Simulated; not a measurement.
# La3Sb4Au4, PBE: a self-consistent calculation at fixed positions

Program: an electronic-structure code (development build), plane waves with its own PAW datasets. The cell is a crystal's, with a point defect. It was generated, and needn't be a real material.

## Input

Lengths are in Å, energies in eV and positions fractional. Keys for the starting density, mixing and convergence are left out.

```yaml
crystal:
  lattice:
    - [2.401349, 4.185849, 0.017349]
    - [-2.310698, 4.133506, 0.013371]
    - [0.014433, 0.064359, 16.493598]
  atoms:
    - { symbol: La, position: [0.925838, 0.07687, 0.990758] }
    - { symbol: La, position: [0.974307, 0.03958, 0.473038] }
    - { symbol: Sb, position: [0.320946, 0.316958, 0.12799] }
    - { symbol: Sb, position: [0.721041, 0.621724, 0.598903] }
    - { symbol: Sb, position: [0.267023, 0.346202, 0.375547] }
    - { symbol: Sb, position: [0.693405, 0.685426, 0.870219] }
    - { symbol: Au, position: [0.412383, 0.344445, 0.659439] }
    - { symbol: Au, position: [0.70234, 0.619652, 0.174514] }
    - { symbol: Au, position: [0.319629, 0.363315, 0.843822] }
    - { symbol: Au, position: [0.638557, 0.710261, 0.329968] }
    - { symbol: La, position: [0.065192, 0.969392, 0.7593] }
kpoints:
  mp_grid: { grid: [4, 5, 2], shift: [0.5, 0.0, 0.0] }
magnetization:
  spin_polarized: false
scf:
  occupations: { method: fermi_dirac }
  lower_state_search: "off"
hamiltonian:
  pseudopotentials: { kind: paw }
  xc: pbe
basis:
  ecutwfc: 420
```

## Result

- Free energy: -97291.5323 eV per cell, -8844.6848 eV per atom (its zero depends on the PAW datasets)
- Energy extrapolated to zero smearing: -97291.4425 eV per cell
- Valence electrons: 169
- k-points at the start of the run: 20
- Spin: not polarised

Electrons near each atom are the smooth valence density's integral over a sphere (radii in Å: La 1.40, Sb 1.40, Au 1.40). The spheres may overlap, only waves up to 11 Å⁻¹ are summed, and the values aren't ionic charges.

| Atom | Electrons |
|---|---|
| La 1 | 8.12 |
| La 2 | 8.19 |
| Sb 3 | 13.04 |
| Sb 4 | 13.13 |
| Sb 5 | 13.21 |
| Sb 6 | 13.31 |
| Au 7 | 17.86 |
| Au 8 | 17.80 |
| Au 9 | 18.00 |
| Au 10 | 17.85 |
| La 11 | 8.27 |

Long-wave Fourier components of the smooth valence density, as its integral over the cell times exp(-iG·r), in electrons:

| h k l | d, Å | Re | Im |
|---|---|---|---|
| 0 0 1 | 16.493 | -1.52 | 5.94 |
| 0 0 2 | 8.247 | -22.1 | 6.81 |
| 0 0 3 | 5.498 | -6.76 | 1.46 |
| 1 1 0 | 4.159 | -31.8 | -0.27 |
| 1 0 0 | 4.138 | -27.0 | 5.81 |
| 0 0 4 | 4.123 | -55.6 | -1.77 |
| 0 1 0 | 4.061 | -37.7 | -3.57 |
| 1 1 1 | 4.040 | -23.4 | 17.9 |
| 1 1 -1 | 4.025 | 20.2 | -12.7 |
| 1 0 1 | 4.019 | 15.1 | 0.06 |
| 1 0 -1 | 4.009 | -10.9 | -2.89 |
| 0 1 1 | 3.946 | 14.2 | -0.10 |
| 0 1 -1 | 3.941 | -12.8 | -5.51 |
| 1 1 2 | 3.725 | 14.1 | -7.24 |

This state isn't known to be the ground state.
